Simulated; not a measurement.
# Na4S4C4N4, a composed functional: a self-consistent calculation at fixed positions

Program: an electronic-structure code (development build), plane waves with its own PAW datasets. The cell is disordered. It was generated, and needn't be a real material.

## Input

Lengths are in Å, energies in eV and positions fractional. Keys for the starting density, mixing and convergence are left out.

```yaml
crystal:
  lattice:
    - [6.988164, -0.064607, -0.148095]
    - [-0.446667, 7.053547, 0.043566]
    - [0.378587, -1.695238, 6.805537]
  atoms:
    - { symbol: Na, position: [0.784408, 0.699779, 0.507901] }
    - { symbol: Na, position: [0.626302, 0.290261, 0.130932] }
    - { symbol: Na, position: [0.946519, 0.953742, 0.15014] }
    - { symbol: Na, position: [0.25852, 0.599737, 0.143562] }
    - { symbol: S, position: [0.644228, 0.61705, 0.907804] }
    - { symbol: S, position: [0.720839, 0.142525, 0.534653] }
    - { symbol: S, position: [0.317448, 0.125561, 0.640742] }
    - { symbol: S, position: [0.965848, 0.273984, 0.82846] }
    - { symbol: C, position: [0.194769, 0.689643, 0.560548] }
    - { symbol: C, position: [0.23892, 0.185548, 0.995316] }
    - { symbol: C, position: [0.476534, 0.404186, 0.524109] }
    - { symbol: C, position: [0.569204, 0.92668, 0.836079] }
    - { symbol: "N", position: [0.984583, 0.621313, 0.82844] }
    - { symbol: "N", position: [0.25164, 0.874713, 0.85363] }
    - { symbol: "N", position: [0.55799, 0.892399, 0.28335] }
    - { symbol: "N", position: [0.236303, 0.465675, 0.727541] }
kpoints:
  mp_grid: { grid: [3, 3, 3], shift: [0.5, 0.5, 0.5] }
magnetization:
  spin_polarized: false
scf:
  occupations: { method: methfessel_paxton, width: 0.0253 }
  lower_state_search: "off"
hamiltonian:
  pseudopotentials: { kind: paw }
  xc: { exchange: { rpbe: 0.49, slater: 0.51 }, correlation: lda }
basis:
  ecutwfc: 420
```

## Result

- Free energy: -12010.4376 eV per cell, -750.6523 eV per atom (its zero depends on the PAW datasets)
- Energy extrapolated to zero smearing: -12010.4377 eV per cell
- Valence electrons: 96
- k-points at the start of the run: 14
- Spin: not polarised

Electrons near each atom are the smooth valence density's integral over a sphere (radii in Å: Na 1.40, S 1.32, C 1.06, N 1.02). The spheres may overlap, only waves up to 11 Å⁻¹ are summed, and the values aren't ionic charges.

| Atom | Electrons |
|---|---|
| Na 1 | 8.16 |
| Na 2 | 8.16 |
| Na 3 | 8.14 |
| Na 4 | 8.14 |
| S 5 | 4.92 |
| S 6 | 4.92 |
| S 7 | 4.82 |
| S 8 | 4.92 |
| C 9 | 2.96 |
| C 10 | 3.05 |
| C 11 | 3.00 |
| C 12 | 2.95 |
| N 13 | 4.22 |
| N 14 | 4.22 |
| N 15 | 4.22 |
| N 16 | 4.24 |

Long-wave Fourier components of the smooth valence density, as its integral over the cell times exp(-iG·r), in electrons:

| h k l | d, Å | Re | Im |
|---|---|---|---|
| 1 0 0 | 6.970 | -2.80 | 0.83 |
| 0 1 0 | 6.849 | -1.70 | 5.87 |
| 0 0 1 | 6.820 | 7.75 | 6.52 |
| 0 1 -1 | 5.531 | -1.17 | 2.82 |
| 1 -1 0 | 5.055 | -0.15 | -0.32 |
| 1 0 1 | 4.921 | 11.9 | -1.89 |
| 1 0 -1 | 4.829 | -3.93 | -11.7 |
| 1 1 0 | 4.732 | 1.77 | 11.7 |
| 1 -1 1 | 4.485 | 0.45 | -0.77 |
| 0 1 1 | 4.346 | 1.85 | -8.41 |
| 1 1 -1 | 4.195 | -0.06 | 11.4 |
| 1 -1 -1 | 3.738 | -6.09 | 4.42 |
| 1 1 1 | 3.639 | 20.7 | -16.5 |
| 2 0 0 | 3.485 | -12.2 | -5.04 |

This state isn't known to be the ground state.
